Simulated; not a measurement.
# La6I6Ru2, r2SCAN: a self-consistent calculation at fixed positions

Program: an electronic-structure code (development build), plane waves with its own PAW datasets. The cell is strained, with displaced atoms. It was generated, and needn't be a real material.

## Input

Lengths are in Å, energies in eV and positions fractional. Keys for the starting density, mixing and convergence are left out.

```yaml
crystal:
  lattice:
    - [9.35313994, -0.05758113, -0.02380191]
    - [-0.02679005, 4.3437716, -0.00035643]
    - [-0.77803673, 0.00357142, 12.46621648]
  atoms:
    - { symbol: La, position: [0.09839499, 0.25701488, 0.88736486] }
    - { symbol: La, position: [0.90410409, 0.76084125, 0.11065636] }
    - { symbol: La, position: [0.12462754, 0.2403261, 0.33867716] }
    - { symbol: La, position: [0.88244177, 0.74092471, 0.66720897] }
    - { symbol: La, position: [0.32108565, 0.74656884, 0.12499155] }
    - { symbol: La, position: [0.68179342, 0.24083354, 0.87948034] }
    - { symbol: I, position: [0.39154638, 0.74860272, 0.86663062] }
    - { symbol: I, position: [0.60186423, 0.2440822, 0.13421707] }
    - { symbol: I, position: [0.38005178, 0.72660958, 0.38052343] }
    - { symbol: I, position: [0.62285732, 0.26248558, 0.61581103] }
    - { symbol: I, position: [0.13481783, 0.24544348, 0.6195239] }
    - { symbol: I, position: [0.86062043, 0.74744829, 0.38060626] }
    - { symbol: Ru, position: [0.10564368, 0.25679208, 0.12118791] }
    - { symbol: Ru, position: [0.87470493, 0.76386438, 0.87084291] }
kpoints:
  mp_grid: { grid: [2, 4, 2], shift: [0.5, 0.0, 0.0] }
magnetization:
  spin_polarized: false
scf:
  occupations: { method: fermi_dirac }
  lower_state_search: "off"
hamiltonian:
  pseudopotentials: { kind: paw }
  xc: r2scan
basis:
  ecutwfc: 500
```

## Result

- Free energy: -94555.5379 eV per cell, -6753.9670 eV per atom (its zero depends on the PAW datasets)
- Energy extrapolated to zero smearing: -94555.4262 eV per cell
- Valence electrons: 200
- k-points at the start of the run: 8
- Spin: not polarised

Electrons near each atom are the smooth valence density's integral over a sphere (radii in Å: La 1.40, I 1.40, Ru 1.40). The spheres may overlap, only waves up to 11 Å⁻¹ are summed, and the values aren't ionic charges.

| Atom | Electrons |
|---|---|
| La 1 | 8.23 |
| La 2 | 8.27 |
| La 3 | 8.25 |
| La 4 | 8.34 |
| La 5 | 8.22 |
| La 6 | 8.27 |
| I 7 | 15.15 |
| I 8 | 15.16 |
| I 9 | 15.16 |
| I 10 | 15.14 |
| I 11 | 15.16 |
| I 12 | 15.14 |
| Ru 13 | 15.33 |
| Ru 14 | 15.42 |

Long-wave Fourier components of the smooth valence density, as its integral over the cell times exp(-iG·r), in electrons:

| h k l | d, Å | Re | Im |
|---|---|---|---|
| 0 0 1 | 12.464 | 15.5 | 0.30 |
| 1 0 0 | 9.333 | 17.0 | 1.06 |
| 1 0 -1 | 7.715 | 14.3 | -0.78 |
| 1 0 1 | 7.249 | -13.0 | 1.12 |
| 0 0 2 | 6.232 | -3.20 | 0.36 |
| 1 0 -2 | 5.345 | -2.43 | 1.03 |
| 1 0 2 | 5.034 | -0.56 | -1.39 |
| 2 0 0 | 4.667 | 3.44 | 0.60 |
| 2 0 -1 | 4.466 | 3.38 | 2.98 |
| 0 1 0 | 4.343 | -1.42 | -0.11 |
| 2 0 1 | 4.280 | 7.70 | -1.81 |
| 0 0 3 | 4.155 | -9.23 | -1.08 |
| 0 1 -1 | 4.102 | -0.87 | -1.01 |
| 0 1 1 | 4.101 | 6.52 | 0.95 |

This state isn't known to be the ground state.
